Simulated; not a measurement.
# S4Sb4I4, PBE: a self-consistent calculation at fixed positions

Program: an electronic-structure code (development build), plane waves with its own PAW datasets. The cell is strained, with displaced atoms. It was generated, and needn't be a real material.

## Input

Lengths are in Å, energies in eV and positions fractional. Keys for the starting density, mixing and convergence are left out.

```yaml
crystal:
  lattice:
    - [8.575021, -0.02089, 0.007092]
    - [-0.024838, 10.16478, -0.002704]
    - [0.003413, -0.001094, 4.114983]
  atoms:
    - { symbol: S, position: [0.834518, 0.049616, 0.244192] }
    - { symbol: S, position: [0.152838, 0.94949, 0.751621] }
    - { symbol: S, position: [0.345323, 0.458233, 0.256023] }
    - { symbol: S, position: [0.65119, 0.546121, 0.742828] }
    - { symbol: Sb, position: [0.115262, 0.120099, 0.257149] }
    - { symbol: Sb, position: [0.889675, 0.87502, 0.757677] }
    - { symbol: Sb, position: [0.622531, 0.378948, 0.255583] }
    - { symbol: Sb, position: [0.371865, 0.620628, 0.739145] }
    - { symbol: I, position: [0.512567, 0.831268, 0.240567] }
    - { symbol: I, position: [0.492744, 0.170348, 0.752531] }
    - { symbol: I, position: [0.019302, 0.676438, 0.243185] }
    - { symbol: I, position: [0.985004, 0.323339, 0.75751] }
kpoints:
  mp_grid: { grid: [2, 2, 5], shift: [0.0, 0.0, 0.0] }
magnetization:
  spin_polarized: false
scf:
  occupations: { method: fermi_dirac }
  lower_state_search: "off"
hamiltonian:
  pseudopotentials: { kind: paw }
  xc: pbe
basis:
  ecutwfc: 420
```

## Result

- Free energy: -59601.3294 eV per cell, -4966.7774 eV per atom (its zero depends on the PAW datasets)
- Energy extrapolated to zero smearing: -59601.3291 eV per cell
- Valence electrons: 152
- k-points at the start of the run: 12
- Spin: not polarised

Electrons near each atom are the smooth valence density's integral over a sphere (radii in Å: S 1.32, Sb 1.40, I 1.40). The spheres may overlap, only waves up to 11 Å⁻¹ are summed, and the values aren't ionic charges.

| Atom | Electrons |
|---|---|
| S 1 | 5.23 |
| S 2 | 5.33 |
| S 3 | 5.30 |
| S 4 | 5.28 |
| Sb 5 | 12.88 |
| Sb 6 | 12.95 |
| Sb 7 | 12.88 |
| Sb 8 | 12.89 |
| I 9 | 15.06 |
| I 10 | 15.06 |
| I 11 | 15.07 |
| I 12 | 15.06 |

Long-wave Fourier components of the smooth valence density, as its integral over the cell times exp(-iG·r), in electrons:

| h k l | d, Å | Re | Im |
|---|---|---|---|
| 0 1 0 | 10.165 | 0.94 | 0.38 |
| 1 0 0 | 8.575 | 0.95 | -0.38 |
| 1 -1 0 | 6.570 | 7.84 | -0.09 |
| 1 1 0 | 6.538 | 12.9 | 1.29 |
| 0 2 0 | 5.082 | -14.7 | 0.00 |
| 1 -2 0 | 4.381 | 23.8 | -0.66 |
| 1 2 0 | 4.363 | -28.8 | -0.31 |
| 2 0 0 | 4.287 | 47.9 | -1.94 |
| 0 0 1 | 4.115 | 0.86 | 0.01 |
| 2 -1 0 | 3.957 | 20.8 | -0.44 |
| 2 1 0 | 3.943 | -14.7 | -0.74 |
| 0 1 -1 | 3.815 | -8.65 | 1.07 |
| 0 1 1 | 3.814 | 11.0 | 0.52 |
| 1 0 1 | 3.712 | 1.42 | 1.60 |

This state isn't known to be the ground state.
